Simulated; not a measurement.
# SnTl2Cl6Br, r2SCAN: a self-consistent calculation at fixed positions

Program: an electronic-structure code (development build), plane waves with its own PAW datasets. The cell is a crystal's, with a point defect. It was generated, and needn't be a real material.

## Input

Lengths are in Å, energies in eV and positions fractional. Keys for the starting density, mixing and convergence are left out.

```yaml
crystal:
  lattice:
    - [-0.045722, 5.457385, 5.336602]
    - [5.206631, 0.036251, 5.254629]
    - [5.279952, 5.448733, -0.037071]
  atoms:
    - { symbol: Sn, position: [0.978077, 0.993526, 0.99553] }
    - { symbol: Tl, position: [0.214748, 0.266661, 0.265822] }
    - { symbol: Tl, position: [0.789891, 0.715528, 0.785238] }
    - { symbol: Cl, position: [0.745102, 0.252547, 0.25605] }
    - { symbol: Cl, position: [0.253267, 0.752679, 0.232201] }
    - { symbol: Cl, position: [0.259145, 0.723199, 0.740613] }
    - { symbol: Cl, position: [0.783193, 0.237891, 0.773291] }
    - { symbol: Cl, position: [0.233571, 0.224059, 0.781231] }
    - { symbol: Cl, position: [0.738053, 0.751451, 0.242386] }
    - { symbol: Br, position: [0.413621, 0.588521, 0.463455] }
kpoints:
  mp_grid: { grid: [3, 3, 3], shift: [0.0, 0.5, 0.0] }
magnetization:
  spin_polarized: false
scf:
  occupations: { method: fermi_dirac }
  lower_state_search: "off"
hamiltonian:
  pseudopotentials: { kind: paw }
  xc: r2scan
total_charge: 1
basis:
  ecutwfc: 500
```

## Result

- Free energy: -38259.8051 eV per cell, -3825.9805 eV per atom (its zero depends on the PAW datasets)
- Energy extrapolated to zero smearing: -38259.7689 eV per cell
- Valence electrons: 88
- k-points at the start of the run: 14
- Spin: not polarised

Electrons near each atom are the smooth valence density's integral over a sphere (radii in Å: Sn 1.40, Tl 1.40, Cl 1.28, Br 1.40). The spheres may overlap, only waves up to 11 Å⁻¹ are summed, and the values aren't ionic charges.

| Atom | Electrons |
|---|---|
| Sn 1 | 12.07 |
| Tl 2 | 11.03 |
| Tl 3 | 11.04 |
| Cl 4 | 6.12 |
| Cl 5 | 6.22 |
| Cl 6 | 6.18 |
| Cl 7 | 6.24 |
| Cl 8 | 6.15 |
| Cl 9 | 6.16 |
| Br 10 | 6.14 |

Long-wave Fourier components of the smooth valence density, as its integral over the cell times exp(-iG·r), in electrons:

| h k l | d, Å | Re | Im |
|---|---|---|---|
| 1 0 0 | 6.216 | 12.8 | -1.23 |
| 0 0 1 | 6.203 | 10.2 | -1.24 |
| 1 1 1 | 6.143 | 3.96 | 1.14 |
| 0 1 0 | 6.088 | 4.20 | 2.90 |
| 1 0 1 | 5.435 | 7.34 | 10.4 |
| 1 1 0 | 5.313 | 6.91 | -1.02 |
| 0 1 1 | 5.265 | 7.08 | 0.49 |
| 2 1 1 | 3.815 | 18.8 | 4.53 |
| 1 1 2 | 3.792 | 20.1 | -0.20 |
| 0 1 -1 | 3.783 | 19.4 | -0.25 |
| 1 0 -1 | 3.783 | 20.4 | 2.47 |
| 1 -1 0 | 3.772 | 17.8 | 5.40 |
| 1 2 1 | 3.698 | 20.3 | -3.39 |
| 2 0 1 | 3.271 | -3.48 | 1.43 |

This state isn't known to be the ground state.
